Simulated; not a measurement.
# Hg2Y2Cs2S6, a composed functional: a self-consistent calculation at fixed positions

Program: an electronic-structure code (development build), plane waves with its own PAW datasets. The cell is a known structure type with other elements put in, then strained and with its atoms displaced. It was generated, and needn't be a real material.

## Input

Lengths are in Å, energies in eV and positions fractional. Keys for the starting density, mixing and convergence are left out.

```yaml
crystal:
  lattice:
    - [4.288122, -0.000228, -0.001896]
    - [2.144469, -7.66685, 0.004008]
    - [0.004914, 0.007188, -11.126943]
  atoms:
    - { symbol: Hg, position: [0.451069, 0.061882, 0.759468] }
    - { symbol: Hg, position: [0.528595, 0.930683, 0.254039] }
    - { symbol: "Y", position: [0.985485, 0.034202, 0.99957] }
    - { symbol: "Y", position: [0.001496, 0.007189, 0.500831] }
    - { symbol: Cs, position: [0.754594, 0.526222, 0.752696] }
    - { symbol: Cs, position: [0.291294, 0.477998, 0.23797] }
    - { symbol: S, position: [0.385991, 0.271332, 0.937471] }
    - { symbol: S, position: [0.672814, 0.716606, 0.457244] }
    - { symbol: S, position: [0.598863, 0.754547, 0.057646] }
    - { symbol: S, position: [0.381231, 0.268753, 0.539917] }
    - { symbol: S, position: [0.09722, 0.854391, 0.759418] }
    - { symbol: S, position: [0.966415, 0.124387, 0.259834] }
kpoints:
  mp_grid: { grid: [4, 3, 2], shift: [0.5, 0.0, 0.5] }
magnetization:
  spin_polarized: false
scf:
  occupations: { method: fermi_dirac }
  lower_state_search: "off"
hamiltonian:
  pseudopotentials: { kind: paw }
  xc: { exchange: r2scan, correlation: pbesol }
basis:
  ecutwfc: 500
```

## Result

- Free energy: -52277.2256 eV per cell, -4356.4355 eV per atom (its zero depends on the PAW datasets)
- Energy extrapolated to zero smearing: -52277.2256 eV per cell
- Valence electrons: 116
- k-points at the start of the run: 12
- Spin: not polarised

Electrons near each atom are the smooth valence density's integral over a sphere (radii in Å: Hg 1.40, Y 1.40, Cs 1.40, S 1.32). The spheres may overlap, only waves up to 11 Å⁻¹ are summed, and the values aren't ionic charges.

| Atom | Electrons |
|---|---|
| Hg 1 | 18.54 |
| Hg 2 | 18.57 |
| Y 3 | 8.56 |
| Y 4 | 8.54 |
| Cs 5 | 6.70 |
| Cs 6 | 6.69 |
| S 7 | 5.31 |
| S 8 | 5.17 |
| S 9 | 5.25 |
| S 10 | 5.19 |
| S 11 | 5.30 |
| S 12 | 5.37 |

Long-wave Fourier components of the smooth valence density, as its integral over the cell times exp(-iG·r), in electrons:

| h k l | d, Å | Re | Im |
|---|---|---|---|
| 0 0 1 | 11.127 | 0.89 | 0.12 |
| 0 1 0 | 7.667 | 42.3 | -0.88 |
| 0 1 -1 | 6.317 | -10.1 | -1.07 |
| 0 1 1 | 6.309 | 11.8 | -1.70 |
| 0 0 2 | 5.564 | -23.9 | 3.68 |
| 0 1 -2 | 4.506 | -13.1 | -6.01 |
| 0 1 2 | 4.500 | -9.43 | 0.07 |
| 1 1 0 | 4.130 | -19.7 | -3.91 |
| 1 0 0 | 4.130 | -21.1 | -2.10 |
| 1 0 1 | 3.873 | 2.75 | -0.15 |
| 1 1 1 | 3.872 | -2.53 | -1.47 |
| 1 1 -1 | 3.871 | 3.31 | 0.74 |
| 1 0 -1 | 3.870 | -6.23 | -2.08 |
| 0 2 0 | 3.833 | 25.4 | -2.17 |

This state isn't known to be the ground state.
